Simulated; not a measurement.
# C2OH6, r2SCAN: a self-consistent calculation at fixed positions

Program: an electronic-structure code (development build), plane waves with its own PAW datasets. The system is an isolated atom, molecule or cluster in a periodic box.

## Input

Lengths are in Å, energies in eV and positions fractional. Keys for the starting density, mixing and convergence are left out.

```yaml
crystal:
  lattice:
    - [12.059705, 0.0, 0.0]
    - [0.0, 12.396162, 0.0]
    - [0.0, 0.0, 13.308255]
  atoms:
    - { symbol: C, position: [0.480503774, 0.481708545, 0.436031102] }
    - { symbol: C, position: [0.531682081, 0.535375977, 0.528270886] }
    - { symbol: O, position: [0.450796647, 0.576423098, 0.583991468] }
    - { symbol: H, position: [0.412328332, 0.527167757, 0.40665095] }
    - { symbol: H, position: [0.449073156, 0.401136874, 0.446111605] }
    - { symbol: H, position: [0.550792429, 0.473031464, 0.373644625] }
    - { symbol: H, position: [0.583497454, 0.472773866, 0.569731075] }
    - { symbol: H, position: [0.587671668, 0.598863126, 0.501718256] }
    - { symbol: H, position: [0.425242326, 0.518118099, 0.626355375] }
kpoints:
  mp_grid: { grid: [1, 1, 1], shift: [0.0, 0.0, 0.0] }
magnetization:
  spin_polarized: false
scf:
  occupations: { method: fermi_dirac }
  lower_state_search: "off"
hamiltonian:
  pseudopotentials: { kind: paw }
  xc: r2scan
basis:
  ecutwfc: 500
```

## Result

- Free energy: -1167.6021 eV per cell, -129.7336 eV per atom (its zero depends on the PAW datasets)
- Energy extrapolated to zero smearing: -1167.6021 eV per cell
- Valence electrons: 20
- k-points at the start of the run: 1
- Spin: not polarised

Electrons near each atom are the smooth valence density's integral over a sphere (radii in Å: C 1.06, O 0.95, H 0.66). The spheres may overlap, only waves up to 11 Å⁻¹ are summed, and the values aren't ionic charges.

| Atom | Electrons |
|---|---|
| C 1 | 4.59 |
| C 2 | 5.02 |
| O 3 | 6.11 |
| H 4 | 0.90 |
| H 5 | 0.90 |
| H 6 | 0.77 |
| H 7 | 0.85 |
| H 8 | 0.89 |
| H 9 | 1.06 |

Long-wave Fourier components of the smooth valence density, as its integral over the cell times exp(-iG·r), in electrons:

| h k l | d, Å | Re | Im |
|---|---|---|---|
| 0 0 1 | 13.308 | -17.5 | 1.67 |
| 0 1 0 | 12.396 | -18.2 | 3.20 |
| 1 0 0 | 12.060 | -18.4 | -1.47 |
| 0 1 1 | 9.071 | 13.9 | -4.14 |
| 0 1 -1 | 9.071 | 17.9 | -1.46 |
| 1 0 1 | 8.936 | 16.6 | -0.40 |
| 1 0 -1 | 8.936 | 15.7 | 2.62 |
| 1 1 0 | 8.644 | 17.3 | -1.64 |
| 1 -1 0 | 8.644 | 16.4 | 4.19 |
| 1 1 1 | 7.249 | -13.6 | 3.25 |
| 1 1 -1 | 7.249 | -16.5 | -0.07 |
| 1 -1 1 | 7.249 | -16.7 | -2.76 |
| 1 -1 -1 | 7.249 | -12.2 | -4.25 |
| 0 0 2 | 6.654 | 11.2 | -2.85 |

This state isn't known to be the ground state.
